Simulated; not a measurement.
# Ag2Be4, PBE: a self-consistent calculation at fixed positions

Program: an electronic-structure code (development build), plane waves with its own PAW datasets. The cell is strained, with displaced atoms. It was generated, and needn't be a real material.

## Input

Lengths are in Å, energies in eV and positions fractional. Keys for the starting density, mixing and convergence are left out.

```yaml
crystal:
  lattice:
    - [-0.077365, 2.878912, 2.817684]
    - [3.067473, -0.178043, 2.918363]
    - [3.096184, 3.0083, -0.206753]
  atoms:
    - { symbol: Ag, position: [0.998815, 0.944179, 0.064466] }
    - { symbol: Ag, position: [0.289021, 0.240877, 0.27294] }
    - { symbol: Be, position: [0.571215, 0.674081, 0.605507] }
    - { symbol: Be, position: [0.15752, 0.592715, 0.646493] }
    - { symbol: Be, position: [0.625223, 0.677799, 0.063673] }
    - { symbol: Be, position: [0.56336, 0.22192, 0.60855] }
kpoints:
  mp_grid: { grid: [5, 5, 5], shift: [0.5, 0.0, 0.0] }
magnetization:
  spin_polarized: false
scf:
  occupations: { method: fermi_dirac }
  lower_state_search: "off"
hamiltonian:
  pseudopotentials: { kind: paw }
  xc: pbe
basis:
  ecutwfc: 420
```

## Result

- Free energy: -15548.6006 eV per cell, -2591.4334 eV per atom (its zero depends on the PAW datasets)
- Energy extrapolated to zero smearing: -15548.5862 eV per cell
- Valence electrons: 46
- k-points at the start of the run: 63
- Spin: not polarised

Electrons near each atom are the smooth valence density's integral over a sphere (radii in Å: Ag 1.40, Be 1.31). The spheres may overlap, only waves up to 11 Å⁻¹ are summed, and the values aren't ionic charges.

| Atom | Electrons |
|---|---|
| Ag 1 | 18.68 |
| Ag 2 | 18.72 |
| Be 3 | 2.81 |
| Be 4 | 2.74 |
| Be 5 | 2.60 |
| Be 6 | 2.74 |

Long-wave Fourier components of the smooth valence density, as its integral over the cell times exp(-iG·r), in electrons:

| h k l | d, Å | Re | Im |
|---|---|---|---|
| 0 0 1 | 3.652 | 9.79 | -18.1 |
| 0 1 0 | 3.606 | 12.6 | -7.97 |
| 1 0 0 | 3.441 | 8.64 | -12.7 |
| 1 1 1 | 3.327 | 16.5 | 11.2 |
| 0 1 1 | 3.119 | 0.31 | 0.27 |
| 1 0 1 | 3.020 | 0.65 | -0.03 |
| 1 1 0 | 2.958 | -0.58 | 6.75 |
| 0 1 -1 | 2.231 | 16.4 | 8.78 |
| 1 -1 0 | 2.190 | 17.9 | -5.80 |
| 1 0 -1 | 2.186 | 17.9 | 3.07 |
| 1 1 2 | 2.150 | 16.4 | -8.38 |
| 1 2 1 | 2.109 | 17.2 | 0.29 |
| 2 1 1 | 2.013 | 15.5 | -4.83 |
| 0 1 2 | 1.894 | 8.62 | 4.14 |

This state isn't known to be the ground state.
